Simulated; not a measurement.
# Cu2Cr4S8, PBE: a self-consistent calculation at fixed positions

Program: an electronic-structure code (development build), plane waves with its own PAW datasets. The cell matches entry 9012141 of the Crystallography Open Database, at 1.049 times its volume per atom.

## Input

Lengths are in Å, energies in eV and positions fractional. Keys for the starting density, mixing and convergence are left out.

```yaml
crystal:
  lattice:
    - [0.0, 4.983516, 4.983516]
    - [4.983516, 0.0, 4.983516]
    - [4.983516, 4.983516, 0.0]
  atoms:
    - { symbol: Cu, position: [0.0, 0.0, 0.0] }
    - { symbol: Cu, position: [0.25, 0.25, 0.25] }
    - { symbol: Cr, position: [0.625, 0.625, 0.625] }
    - { symbol: Cr, position: [0.125, 0.625, 0.625] }
    - { symbol: Cr, position: [0.625, 0.625, 0.125] }
    - { symbol: Cr, position: [0.625, 0.125, 0.625] }
    - { symbol: S, position: [0.383, 0.383, 0.383] }
    - { symbol: S, position: [0.399, 0.867, 0.867] }
    - { symbol: S, position: [0.383, 0.383, 0.851] }
    - { symbol: S, position: [0.867, 0.399, 0.867] }
    - { symbol: S, position: [0.851, 0.383, 0.383] }
    - { symbol: S, position: [0.867, 0.867, 0.867] }
    - { symbol: S, position: [0.383, 0.851, 0.383] }
    - { symbol: S, position: [0.867, 0.867, 0.399] }
kpoints:
  mp_grid: { grid: [3, 3, 3], shift: [0.0, 0.0, 0.0] }
magnetization:
  spin_polarized: false
scf:
  occupations: { method: fermi_dirac }
  lower_state_search: "off"
hamiltonian:
  pseudopotentials: { kind: paw }
  xc: pbe
basis:
  ecutwfc: 420
```

## Result

- Free energy: -33983.0552 eV per cell, -2427.3611 eV per atom (its zero depends on the PAW datasets)
- Energy extrapolated to zero smearing: -33982.6396 eV per cell
- Valence electrons: 142
- k-points at the start of the run: 4
- Spin: not polarised

Electrons near each atom are the smooth valence density's integral over a sphere (radii in Å: Cu 1.40, Cr 1.40, S 1.32). The spheres may overlap, only waves up to 11 Å⁻¹ are summed, and the values aren't ionic charges.

| Atom | Electrons |
|---|---|
| Cu 1 | 18.73 |
| Cu 2 | 18.73 |
| Cr 3 | 13.42 |
| Cr 4 | 13.42 |
| Cr 5 | 13.42 |
| Cr 6 | 13.42 |
| S 7 | 5.40 |
| S 8 | 5.40 |
| S 9 | 5.40 |
| S 10 | 5.40 |
| S 11 | 5.40 |
| S 12 | 5.40 |
| S 13 | 5.40 |
| S 14 | 5.40 |

Long-wave Fourier components of the smooth valence density, as its integral over the cell times exp(-iG·r), in electrons:

| h k l | d, Å | Re | Im |
|---|---|---|---|
| 0 0 1 | 5.755 | -1.94 | 1.94 |
| 0 1 0 | 5.755 | -1.94 | 1.94 |
| 1 0 0 | 5.755 | -1.94 | 1.94 |
| 1 1 1 | 5.755 | -1.94 | -1.94 |
| 0 1 -1 | 3.524 | 31.1 | 0.00 |
| 1 0 -1 | 3.524 | 31.1 | 0.00 |
| 1 1 2 | 3.524 | 31.1 | 0.00 |
| 1 2 1 | 3.524 | 31.1 | 0.00 |
| 1 -1 0 | 3.524 | 31.1 | 0.00 |
| 2 1 1 | 3.524 | 31.1 | 0.00 |
| 0 1 2 | 3.005 | 27.3 | 27.3 |
| 0 2 1 | 3.005 | 27.3 | 27.3 |
| 1 0 2 | 3.005 | 27.3 | 27.3 |
| 1 1 -1 | 3.005 | 27.3 | -27.3 |

This state isn't known to be the ground state.
